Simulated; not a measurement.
# Nb4Tl8, r2SCAN: a self-consistent calculation at fixed positions

Program: an electronic-structure code (development build), plane waves with its own PAW datasets. The cell is a known structure type with other elements put in, at an estimated volume. It was generated, and needn't be a real material.

## Input

Lengths are in Å, energies in eV and positions fractional. Keys for the starting density, mixing and convergence are left out.

```yaml
crystal:
  lattice:
    - [3.096902, 5.363991, 0.0]
    - [-3.096902, 5.363991, 0.0]
    - [0.0, 0.0, 10.19873]
  atoms:
    - { symbol: Nb, position: [0.33333, 0.33334, 0.06681] }
    - { symbol: Nb, position: [0.66667, 0.66666, 0.56681] }
    - { symbol: Nb, position: [0.33333, 0.33334, 0.43319] }
    - { symbol: Nb, position: [0.66667, 0.66666, 0.93319] }
    - { symbol: Tl, position: [0.0, 0.0, 0.0] }
    - { symbol: Tl, position: [0.0, 0.0, 0.5] }
    - { symbol: Tl, position: [0.33977, 0.83011, 0.25] }
    - { symbol: Tl, position: [0.16988, 0.16989, 0.75] }
    - { symbol: Tl, position: [0.83012, 0.33976, 0.25] }
    - { symbol: Tl, position: [0.66023, 0.16989, 0.75] }
    - { symbol: Tl, position: [0.83012, 0.83011, 0.25] }
    - { symbol: Tl, position: [0.16988, 0.66024, 0.75] }
kpoints:
  mp_grid: { grid: [4, 4, 2], shift: [0.0, 0.0, 0.5] }
magnetization:
  spin_polarized: false
scf:
  occupations: { method: methfessel_paxton, width: 0.0126 }
  lower_state_search: "off"
hamiltonian:
  pseudopotentials: { kind: paw }
  xc: r2scan
basis:
  ecutwfc: 500
```

## Result

- Free energy: -109908.8165 eV per cell, -9159.0680 eV per atom (its zero depends on the PAW datasets)
- Energy extrapolated to zero smearing: -109908.8163 eV per cell
- Valence electrons: 156
- k-points at the start of the run: 4
- Spin: not polarised

Electrons near each atom are the smooth valence density's integral over a sphere (radii in Å: Nb 1.40, Tl 1.40). The spheres may overlap, only waves up to 11 Å⁻¹ are summed, and the values aren't ionic charges.

| Atom | Electrons |
|---|---|
| Nb 1 | 10.76 |
| Nb 2 | 10.76 |
| Nb 3 | 10.76 |
| Nb 4 | 10.76 |
| Tl 5 | 11.31 |
| Tl 6 | 11.31 |
| Tl 7 | 11.32 |
| Tl 8 | 11.32 |
| Tl 9 | 11.32 |
| Tl 10 | 11.32 |
| Tl 11 | 11.32 |
| Tl 12 | 11.32 |

Long-wave Fourier components of the smooth valence density, as its integral over the cell times exp(-iG·r), in electrons:

| h k l | d, Å | Re | Im |
|---|---|---|---|
| 1 0 0 | 5.364 | 9.26 | 0.00 |
| 0 1 0 | 5.364 | 9.26 | 0.00 |
| 1 1 0 | 5.364 | 9.26 | 0.00 |
| 0 0 2 | 5.099 | -14.0 | 0.00 |
| 0 1 1 | 4.747 | 4.23 | 0.00 |
| 0 1 -1 | 4.747 | -4.23 | 0.00 |
| 1 0 1 | 4.747 | 4.23 | 0.00 |
| 1 0 -1 | 4.747 | -4.23 | 0.00 |
| 1 1 1 | 4.747 | -4.23 | 0.00 |
| 1 1 -1 | 4.747 | 4.23 | 0.00 |
| 0 1 2 | 3.696 | -1.26 | 0.00 |
| 0 1 -2 | 3.696 | -1.26 | 0.00 |
| 1 0 2 | 3.696 | -1.26 | 0.00 |
| 1 0 -2 | 3.696 | -1.26 | 0.00 |

This state isn't known to be the ground state.
